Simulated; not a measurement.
# Tl3Sm3Mg3, PBE: a self-consistent calculation at fixed positions

Program: an electronic-structure code (development build), plane waves with its own PAW datasets. The cell is disordered. It was generated, and needn't be a real material.

## Input

Lengths are in Å, energies in eV and positions fractional. Keys for the starting density, mixing and convergence are left out.

```yaml
crystal:
  lattice:
    - [6.258343, 0.036286, 0.583196]
    - [-0.89024, 6.367896, -0.273022]
    - [1.065593, 1.539554, 6.282111]
  atoms:
    - { symbol: Tl, position: [0.938276, 0.834046, 0.673448] }
    - { symbol: Tl, position: [0.943809, 0.261625, 0.476365] }
    - { symbol: Tl, position: [0.174555, 0.66981, 0.222848] }
    - { symbol: Sm, position: [0.449946, 0.955044, 0.641421] }
    - { symbol: Sm, position: [0.312507, 0.174314, 0.093258] }
    - { symbol: Sm, position: [0.770547, 0.938377, 0.133106] }
    - { symbol: Mg, position: [0.594913, 0.506539, 0.675745] }
    - { symbol: Mg, position: [0.659497, 0.438713, 0.258732] }
    - { symbol: Mg, position: [0.953001, 0.404683, 0.85571] }
kpoints:
  mp_grid: { grid: [3, 3, 3], shift: [0.5, 0.5, 0.5] }
magnetization:
  spin_polarized: false
scf:
  occupations: { method: fermi_dirac, width: 0.0118 }
  lower_state_search: "off"
hamiltonian:
  pseudopotentials: { kind: paw }
  xc: pbe
basis:
  ecutwfc: 420
```

## Result

- Free energy: -64821.3808 eV per cell, -7202.3756 eV per atom (its zero depends on the PAW datasets)
- Energy extrapolated to zero smearing: -64821.3635 eV per cell
- Valence electrons: 117
- k-points at the start of the run: 14
- Spin: not polarised

Electrons near each atom are the smooth valence density's integral over a sphere (radii in Å: Tl 1.40, Sm 1.40, Mg 1.40). The spheres may overlap, only waves up to 11 Å⁻¹ are summed, and the values aren't ionic charges.

| Atom | Electrons |
|---|---|
| Tl 1 | 11.45 |
| Tl 2 | 11.49 |
| Tl 3 | 11.33 |
| Sm 4 | 13.70 |
| Sm 5 | 13.76 |
| Sm 6 | 13.74 |
| Mg 7 | 9.00 |
| Mg 8 | 9.00 |
| Mg 9 | 8.96 |

Long-wave Fourier components of the smooth valence density, as its integral over the cell times exp(-iG·r), in electrons:

| h k l | d, Å | Re | Im |
|---|---|---|---|
| 0 1 0 | 6.231 | 6.25 | -3.04 |
| 0 0 1 | 6.199 | -1.40 | -3.60 |
| 1 0 0 | 5.975 | 5.61 | 10.1 |
| 1 0 1 | 5.075 | -5.10 | -7.32 |
| 0 1 1 | 4.951 | -3.15 | -1.96 |
| 1 -1 0 | 4.783 | -3.77 | -6.03 |
| 0 1 -1 | 3.991 | 6.96 | -4.68 |
| 1 1 1 | 3.964 | 1.14 | 6.44 |
| 1 1 0 | 3.958 | -5.87 | -4.34 |
| 1 -1 1 | 3.907 | 10.1 | -4.03 |
| 1 0 -1 | 3.800 | 4.93 | -5.52 |
| 1 -1 -1 | 3.677 | 4.07 | 0.19 |
| 1 0 2 | 3.136 | 3.97 | 11.3 |
| 0 2 0 | 3.115 | 9.04 | 16.1 |

This state isn't known to be the ground state.
